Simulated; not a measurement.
# Mg2S4O8, r2SCAN: a self-consistent calculation at fixed positions

Program: an electronic-structure code (development build), plane waves with its own PAW datasets. The cell is a known structure type with other elements put in, at an estimated volume, with no exact symmetry. It was generated, and needn't be a real material.

## Input

Lengths are in Å, energies in eV and positions fractional. Keys for the starting density, mixing and convergence are left out.

```yaml
crystal:
  lattice:
    - [-0.11591965, 4.35788822, 4.35349005]
    - [4.38032772, -0.14553142, 4.38310081]
    - [4.3307501, 4.33792238, -0.0959538]
  atoms:
    - { symbol: Mg, position: [0.972518, 0.024884, 0.993984] }
    - { symbol: Mg, position: [0.243511, 0.244448, 0.263806] }
    - { symbol: S, position: [0.602801, 0.620851, 0.624032] }
    - { symbol: S, position: [0.105366, 0.642447, 0.625578] }
    - { symbol: S, position: [0.644865, 0.61488, 0.110063] }
    - { symbol: S, position: [0.628219, 0.126326, 0.628415] }
    - { symbol: O, position: [0.392098, 0.387408, 0.364308] }
    - { symbol: O, position: [0.426199, 0.848255, 0.866597] }
    - { symbol: O, position: [0.426096, 0.367006, 0.831336] }
    - { symbol: O, position: [0.879236, 0.385629, 0.857123] }
    - { symbol: O, position: [0.833197, 0.397836, 0.410199] }
    - { symbol: O, position: [0.864958, 0.881283, 0.852574] }
    - { symbol: O, position: [0.429616, 0.81851, 0.379945] }
    - { symbol: O, position: [0.900462, 0.818656, 0.407307] }
kpoints:
  mp_grid: { grid: [4, 4, 4], shift: [0.0, 0.5, 0.0] }
magnetization:
  spin_polarized: false
scf:
  occupations: { method: fermi_dirac, width: 0.0293 }
  lower_state_search: "off"
hamiltonian:
  pseudopotentials: { kind: paw }
  xc: r2scan
basis:
  ecutwfc: 500
```

## Result

- Free energy: -12007.2004 eV per cell, -857.6572 eV per atom (its zero depends on the PAW datasets)
- Energy extrapolated to zero smearing: -12007.1948 eV per cell
- Valence electrons: 92
- k-points at the start of the run: 32
- Spin: not polarised

Electrons near each atom are the smooth valence density's integral over a sphere (radii in Å: Mg 1.40, S 1.32, O 0.95). The spheres may overlap, only waves up to 11 Å⁻¹ are summed, and the values aren't ionic charges.

| Atom | Electrons |
|---|---|
| Mg 1 | 9.44 |
| Mg 2 | 9.11 |
| S 3 | 5.47 |
| S 4 | 5.16 |
| S 5 | 5.07 |
| S 6 | 5.13 |
| O 7 | 5.55 |
| O 8 | 5.55 |
| O 9 | 5.61 |
| O 10 | 5.61 |
| O 11 | 5.62 |
| O 12 | 5.61 |
| O 13 | 5.61 |
| O 14 | 5.59 |

Long-wave Fourier components of the smooth valence density, as its integral over the cell times exp(-iG·r), in electrons:

| h k l | d, Å | Re | Im |
|---|---|---|---|
| 0 1 0 | 5.185 | -1.99 | -0.14 |
| 1 0 0 | 5.140 | -1.11 | 4.54 |
| 0 0 1 | 5.109 | -1.72 | 1.96 |
| 1 1 1 | 4.962 | 1.18 | 2.23 |
| 1 0 1 | 4.417 | -2.75 | 2.26 |
| 1 1 0 | 4.415 | 1.12 | -0.57 |
| 0 1 1 | 4.411 | 3.79 | -0.35 |
| 1 -1 0 | 3.182 | 14.8 | 1.22 |
| 0 1 -1 | 3.168 | 15.0 | -3.64 |
| 1 0 -1 | 3.145 | 15.4 | 1.20 |
| 1 2 1 | 3.096 | 14.0 | -0.96 |
| 2 1 1 | 3.078 | 14.1 | -2.23 |
| 1 1 2 | 3.064 | 14.3 | -3.56 |
| 1 -1 1 | 2.709 | 6.97 | -5.53 |

This state isn't known to be the ground state.
